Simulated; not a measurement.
# Se8Al4Li4, a composed functional: a self-consistent calculation at fixed positions

Program: an electronic-structure code (development build), plane waves with its own PAW datasets. The cell is a slab in vacuum. It was generated, and needn't be a real material.

## Input

Lengths are in Å, energies in eV and positions fractional. Keys for the starting density, mixing and convergence are left out.

```yaml
crystal:
  lattice:
    - [6.474622, 0.0, 0.0]
    - [0.020199, -8.612984, 0.0]
    - [0.0, 0.0, 16.219153]
  atoms:
    - { symbol: Se, position: [0.579166, 0.100675, 0.330771] }
    - { symbol: Se, position: [0.076281, 0.865555, 0.283711] }
    - { symbol: Se, position: [0.11518, 0.603978, 0.080566] }
    - { symbol: Se, position: [0.603611, 0.379652, 0.134151] }
    - { symbol: Se, position: [0.093965, 0.145174, 0.066301] }
    - { symbol: Se, position: [0.590875, 0.857261, 0.141651] }
    - { symbol: Se, position: [0.551322, 0.617755, 0.352711] }
    - { symbol: Se, position: [0.055048, 0.349712, 0.278162] }
    - { symbol: Al, position: [0.937069, 0.109472, 0.34252] }
    - { symbol: Al, position: [0.443128, 0.856529, 0.283929] }
    - { symbol: Al, position: [0.496385, 0.61426, 0.069765] }
    - { symbol: Al, position: [0.967756, 0.370736, 0.138682] }
    - { symbol: Li, position: [0.928515, 0.607328, 0.34459] }
    - { symbol: Li, position: [0.44899, 0.365153, 0.275835] }
    - { symbol: Li, position: [0.472813, 0.118312, 0.066427] }
    - { symbol: Li, position: [0.968915, 0.877103, 0.138712] }
kpoints:
  mp_grid: { grid: [3, 2, 1], shift: [0.5, 0.0, 0.0] }
magnetization:
  spin_polarized: false
scf:
  occupations: { method: methfessel_paxton, width: 0.0253 }
  lower_state_search: "off"
hamiltonian:
  pseudopotentials: { kind: paw }
  xc: { exchange: r2scan, correlation: pbe }
basis:
  ecutwfc: 500
```

## Result

- Free energy: -46818.2710 eV per cell, -2926.1419 eV per atom (its zero depends on the PAW datasets)
- Energy extrapolated to zero smearing: -46818.2710 eV per cell
- Valence electrons: 152
- k-points at the start of the run: 4
- Spin: not polarised

Electrons near each atom are the smooth valence density's integral over a sphere (radii in Å: Se 1.40, Al 1.40, Li 1.40). The spheres may overlap, only waves up to 11 Å⁻¹ are summed, and the values aren't ionic charges.

| Atom | Electrons |
|---|---|
| Se 1 | 15.19 |
| Se 2 | 15.17 |
| Se 3 | 15.11 |
| Se 4 | 15.21 |
| Se 5 | 15.10 |
| Se 6 | 15.14 |
| Se 7 | 15.09 |
| Se 8 | 15.22 |
| Al 9 | 1.93 |
| Al 10 | 2.12 |
| Al 11 | 1.88 |
| Al 12 | 2.26 |
| Li 13 | 2.62 |
| Li 14 | 2.74 |
| Li 15 | 2.56 |
| Li 16 | 2.74 |

Long-wave Fourier components of the smooth valence density, as its integral over the cell times exp(-iG·r), in electrons:

| h k l | d, Å | Re | Im |
|---|---|---|---|
| 0 0 1 | 16.219 | 30.1 | -113 |
| 0 1 0 | 8.613 | -2.27 | -1.12 |
| 0 0 2 | 8.110 | -31.0 | -17.4 |
| 0 1 1 | 7.607 | -1.63 | -4.62 |
| 0 1 -1 | 7.607 | -2.64 | -5.68 |
| 1 0 0 | 6.475 | -0.99 | -0.54 |
| 1 0 1 | 6.013 | 16.4 | -6.12 |
| 1 0 -1 | 6.013 | 9.15 | -13.2 |
| 0 1 2 | 5.904 | -6.55 | 2.30 |
| 0 1 -2 | 5.904 | -0.92 | -5.33 |
| 0 0 3 | 5.406 | 27.5 | -26.1 |
| 1 1 0 | 5.181 | 0.65 | -4.23 |
| 1 -1 0 | 5.170 | -0.23 | 6.99 |
| 1 0 2 | 5.060 | -1.49 | -14.7 |

This state isn't known to be the ground state.
